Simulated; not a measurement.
# SrGa2Pt2, r2SCAN: a self-consistent calculation at fixed positions

Program: an electronic-structure code (development build), plane waves with its own PAW datasets. The cell is a known structure type with other elements put in, then strained and with its atoms displaced. It was generated, and needn't be a real material.

## Input

Lengths are in Å, energies in eV and positions fractional. Keys for the starting density, mixing and convergence are left out.

```yaml
crystal:
  lattice:
    - [-0.021143, 4.231107, 0.046447]
    - [4.237956, -0.021143, -0.096423]
    - [2.229503, 2.04665, -5.450331]
  atoms:
    - { symbol: Sr, position: [0.020921, 0.00117, 0.998065] }
    - { symbol: Ga, position: [0.384146, 0.360108, 0.229462] }
    - { symbol: Ga, position: [0.68506, 0.594537, 0.73001] }
    - { symbol: Pt, position: [0.79639, 0.203445, 0.516033] }
    - { symbol: Pt, position: [0.232507, 0.723016, 0.537019] }
kpoints:
  mp_grid: { grid: [5, 5, 4], shift: [0.0, 0.0, 0.5] }
magnetization:
  spin_polarized: false
scf:
  occupations: { method: fermi_dirac }
  lower_state_search: "off"
hamiltonian:
  pseudopotentials: { kind: paw }
  xc: r2scan
basis:
  ecutwfc: 500
```

## Result

- Free energy: -36212.5215 eV per cell, -7242.5043 eV per atom (its zero depends on the PAW datasets)
- Energy extrapolated to zero smearing: -36212.4753 eV per cell
- Valence electrons: 72
- k-points at the start of the run: 50
- Spin: not polarised

Electrons near each atom are the smooth valence density's integral over a sphere (radii in Å: Sr 1.40, Ga 1.40, Pt 1.40). The spheres may overlap, only waves up to 11 Å⁻¹ are summed, and the values aren't ionic charges.

| Atom | Electrons |
|---|---|
| Sr 1 | 8.09 |
| Ga 2 | 12.19 |
| Ga 3 | 12.85 |
| Pt 4 | 17.14 |
| Pt 5 | 17.21 |

Long-wave Fourier components of the smooth valence density, as its integral over the cell times exp(-iG·r), in electrons:

| h k l | d, Å | Re | Im |
|---|---|---|---|
| 0 0 1 | 5.420 | -22.6 | 5.20 |
| 0 1 1 | 4.006 | -10.8 | -3.93 |
| 1 0 0 | 3.970 | -0.45 | 1.33 |
| 1 0 1 | 3.913 | -14.1 | 1.71 |
| 0 1 0 | 3.886 | -7.53 | -1.85 |
| 1 -1 0 | 3.007 | 1.27 | -0.20 |
| 1 1 1 | 2.979 | 0.95 | 0.92 |
| 0 1 2 | 2.812 | 20.1 | 4.65 |
| 1 0 -1 | 2.777 | 12.0 | -5.76 |
| 1 0 2 | 2.719 | 15.2 | -0.62 |
| 0 0 2 | 2.710 | 5.63 | -10.6 |
| 0 1 -1 | 2.690 | 15.5 | 0.12 |
| 1 -1 -1 | 2.683 | 19.0 | -1.73 |
| 1 1 2 | 2.629 | 24.4 | -3.71 |

This state isn't known to be the ground state.
